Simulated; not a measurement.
# LuPb3, a composed functional: a self-consistent calculation at fixed positions

Program: an electronic-structure code (development build), plane waves with its own PAW datasets. The cell is a known structure type with other elements put in, at an estimated volume. It was generated, and needn't be a real material.

## Input

Lengths are in Å, energies in eV and positions fractional. Keys for the starting density, mixing and convergence are left out.

```yaml
crystal:
  lattice:
    - [4.751695, 0.0, 0.0]
    - [0.0, 4.751695, 0.0]
    - [0.0, 0.0, 4.751695]
  atoms:
    - { symbol: Lu, position: [0.0, 0.0, 0.0] }
    - { symbol: Pb, position: [0.0, 0.5, 0.5] }
    - { symbol: Pb, position: [0.5, 0.0, 0.5] }
    - { symbol: Pb, position: [0.5, 0.5, 0.0] }
kpoints:
  mp_grid: { grid: [4, 4, 4], shift: [0.5, 0.5, 0.5] }
magnetization:
  spin_polarized: false
scf:
  occupations: { method: fermi_dirac, width: 0.0401 }
  lower_state_search: "off"
hamiltonian:
  pseudopotentials: { kind: paw }
  xc: { exchange: slater, correlation: pbe }
basis:
  ecutwfc: 420
```

## Result

- Free energy: -48927.8904 eV per cell, -12231.9726 eV per atom (its zero depends on the PAW datasets)
- Energy extrapolated to zero smearing: -48927.8850 eV per cell
- Valence electrons: 67
- k-points at the start of the run: 4
- Spin: not polarised

Electrons near each atom are the smooth valence density's integral over a sphere (radii in Å: Lu 1.40, Pb 1.40). The spheres may overlap, only waves up to 11 Å⁻¹ are summed, and the values aren't ionic charges.

| Atom | Electrons |
|---|---|
| Lu 1 | 22.78 |
| Pb 2 | 12.06 |
| Pb 3 | 12.06 |
| Pb 4 | 12.06 |

Long-wave Fourier components of the smooth valence density, as its integral over the cell times exp(-iG·r), in electrons:

| h k l | d, Å | Re | Im |
|---|---|---|---|
| 0 0 1 | 4.752 | 10.3 | 0.00 |
| 0 1 0 | 4.752 | 10.3 | 0.00 |
| 1 0 0 | 4.752 | 10.3 | 0.00 |
| 0 1 1 | 3.360 | 9.81 | 0.00 |
| 0 1 -1 | 3.360 | 9.81 | 0.00 |
| 1 0 1 | 3.360 | 9.81 | 0.00 |
| 1 0 -1 | 3.360 | 9.81 | 0.00 |
| 1 1 0 | 3.360 | 9.81 | 0.00 |
| 1 -1 0 | 3.360 | 9.81 | 0.00 |
| 1 1 1 | 2.743 | 36.3 | 0.00 |
| 1 1 -1 | 2.743 | 36.3 | 0.00 |
| 1 -1 1 | 2.743 | 36.3 | 0.00 |
| 1 -1 -1 | 2.743 | 36.3 | 0.00 |
| 0 0 2 | 2.376 | 31.3 | 0.00 |

This state isn't known to be the ground state.
